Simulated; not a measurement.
# Zn2GaCuS4Au, a composed functional: a self-consistent calculation at fixed positions

Program: an electronic-structure code (development build), plane waves with its own PAW datasets. The cell is a crystal's, with a point defect. It was generated, and needn't be a real material.

## Input

Lengths are in Å, energies in eV and positions fractional. Keys for the starting density, mixing and convergence are left out.

```yaml
crystal:
  lattice:
    - [-0.059751, 5.604777, 0.009999]
    - [5.541228, -0.059751, 0.068923]
    - [2.672702, 2.762643, -5.318431]
  atoms:
    - { symbol: Zn, position: [0.678025, 0.234785, 0.512801] }
    - { symbol: Zn, position: [0.211654, 0.751248, 0.526028] }
    - { symbol: Ga, position: [0.021902, 0.057045, 0.93689] }
    - { symbol: Cu, position: [0.514871, 0.47964, 0.959838] }
    - { symbol: S, position: [0.686019, 0.641165, 0.221851] }
    - { symbol: S, position: [0.395186, 0.880087, 0.745098] }
    - { symbol: S, position: [0.118239, 0.107365, 0.233497] }
    - { symbol: S, position: [0.871042, 0.36466, 0.718799] }
    - { symbol: Au, position: [0.674833, 0.828191, 0.501293] }
kpoints:
  mp_grid: { grid: [4, 4, 4], shift: [0.5, 0.5, 0.5] }
magnetization:
  spin_polarized: false
scf:
  occupations: { method: fermi_dirac }
  lower_state_search: "off"
hamiltonian:
  pseudopotentials: { kind: paw }
  xc: { exchange: r2scan, correlation: pbe }
basis:
  ecutwfc: 500
```

## Result

- Free energy: -33853.6334 eV per cell, -3761.5148 eV per atom (its zero depends on the PAW datasets)
- Energy extrapolated to zero smearing: -33853.5982 eV per cell
- Valence electrons: 99
- k-points at the start of the run: 32
- Spin: not polarised

Electrons near each atom are the smooth valence density's integral over a sphere (radii in Å: Zn 1.40, Ga 1.40, Cu 1.40, S 1.32, Au 1.40). The spheres may overlap, only waves up to 11 Å⁻¹ are summed, and the values aren't ionic charges.

| Atom | Electrons |
|---|---|
| Zn 1 | 11.95 |
| Zn 2 | 11.29 |
| Ga 3 | 12.26 |
| Cu 4 | 18.55 |
| S 5 | 5.49 |
| S 6 | 6.90 |
| S 7 | 5.54 |
| S 8 | 5.59 |
| Au 9 | 18.91 |

Long-wave Fourier components of the smooth valence density, as its integral over the cell times exp(-iG·r), in electrons:

| h k l | d, Å | Re | Im |
|---|---|---|---|
| 0 0 1 | 5.357 | -9.35 | 11.3 |
| 1 0 0 | 4.974 | -14.1 | 14.8 |
| 0 1 0 | 4.972 | 2.84 | 8.19 |
| 1 0 1 | 4.957 | 3.90 | -15.4 |
| 0 1 1 | 4.870 | -12.9 | -18.7 |
| 1 -1 0 | 3.982 | 15.5 | 3.83 |
| 1 1 1 | 3.898 | 21.8 | -1.02 |
| 1 -1 1 | 3.220 | 32.6 | -12.9 |
| 1 1 0 | 3.183 | 25.5 | -8.51 |
| 1 -1 -1 | 3.173 | 34.1 | -0.47 |
| 1 1 2 | 3.121 | 24.3 | 24.1 |
| 0 1 -1 | 3.036 | -14.0 | -14.2 |
| 1 0 -1 | 3.017 | -0.10 | -8.39 |
| 1 0 2 | 3.006 | -14.0 | 8.57 |

This state isn't known to be the ground state.
